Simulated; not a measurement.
# SrH2P2, r2SCAN: a self-consistent calculation at fixed positions

Program: an electronic-structure code (development build), plane waves with its own PAW datasets. The cell is a known structure type with other elements put in, then strained and with its atoms displaced. It was generated, and needn't be a real material.

## Input

Lengths are in Å, energies in eV and positions fractional. Keys for the starting density, mixing and convergence are left out.

```yaml
crystal:
  lattice:
    - [-0.014786, 3.793968, -0.001748]
    - [3.792287, -0.014786, -0.02828]
    - [1.933302, 1.892345, -5.968885]
  atoms:
    - { symbol: Sr, position: [0.015001, 0.998706, 0.988252] }
    - { symbol: H, position: [0.251507, 0.738534, 0.502286] }
    - { symbol: H, position: [0.757935, 0.247284, 0.502829] }
    - { symbol: P, position: [0.357107, 0.356281, 0.283] }
    - { symbol: P, position: [0.630185, 0.652956, 0.710972] }
kpoints:
  mp_grid: { grid: [5, 5, 3], shift: [0.5, 0.5, 0.0] }
magnetization:
  spin_polarized: false
scf:
  occupations: { method: fermi_dirac }
  lower_state_search: "off"
hamiltonian:
  pseudopotentials: { kind: paw }
  xc: r2scan
basis:
  ecutwfc: 500
```

## Result

- Free energy: -5102.8004 eV per cell, -1020.5601 eV per atom (its zero depends on the PAW datasets)
- Energy extrapolated to zero smearing: -5102.7346 eV per cell
- Valence electrons: 22
- k-points at the start of the run: 38
- Spin: not polarised

Electrons near each atom are the smooth valence density's integral over a sphere (radii in Å: Sr 1.40, H 0.66, P 1.39). The spheres may overlap, only waves up to 11 Å⁻¹ are summed, and the values aren't ionic charges.

| Atom | Electrons |
|---|---|
| Sr 1 | 8.05 |
| H 2 | 0.45 |
| H 3 | 0.45 |
| P 4 | 4.11 |
| P 5 | 4.15 |

Long-wave Fourier components of the smooth valence density, as its integral over the cell times exp(-iG·r), in electrons:

| h k l | d, Å | Re | Im |
|---|---|---|---|
| 0 0 1 | 5.953 | 4.29 | 0.57 |
| 0 1 1 | 3.629 | 2.38 | 0.49 |
| 1 0 1 | 3.616 | 2.62 | -0.30 |
| 1 0 0 | 3.614 | 2.34 | -0.66 |
| 0 1 0 | 3.598 | 2.57 | 0.14 |
| 0 0 2 | 2.977 | 2.55 | 0.52 |
| 0 1 2 | 2.762 | 6.51 | 0.66 |
| 1 0 2 | 2.744 | 6.64 | 0.40 |
| 1 0 -1 | 2.741 | 6.40 | -0.64 |
| 0 1 -1 | 2.721 | 6.52 | -0.37 |
| 1 -1 0 | 2.692 | 5.46 | -0.13 |
| 1 1 1 | 2.672 | 5.40 | 0.03 |
| 1 -1 -1 | 2.462 | 4.21 | -0.68 |
| 1 1 2 | 2.448 | 4.07 | 0.19 |

This state isn't known to be the ground state.
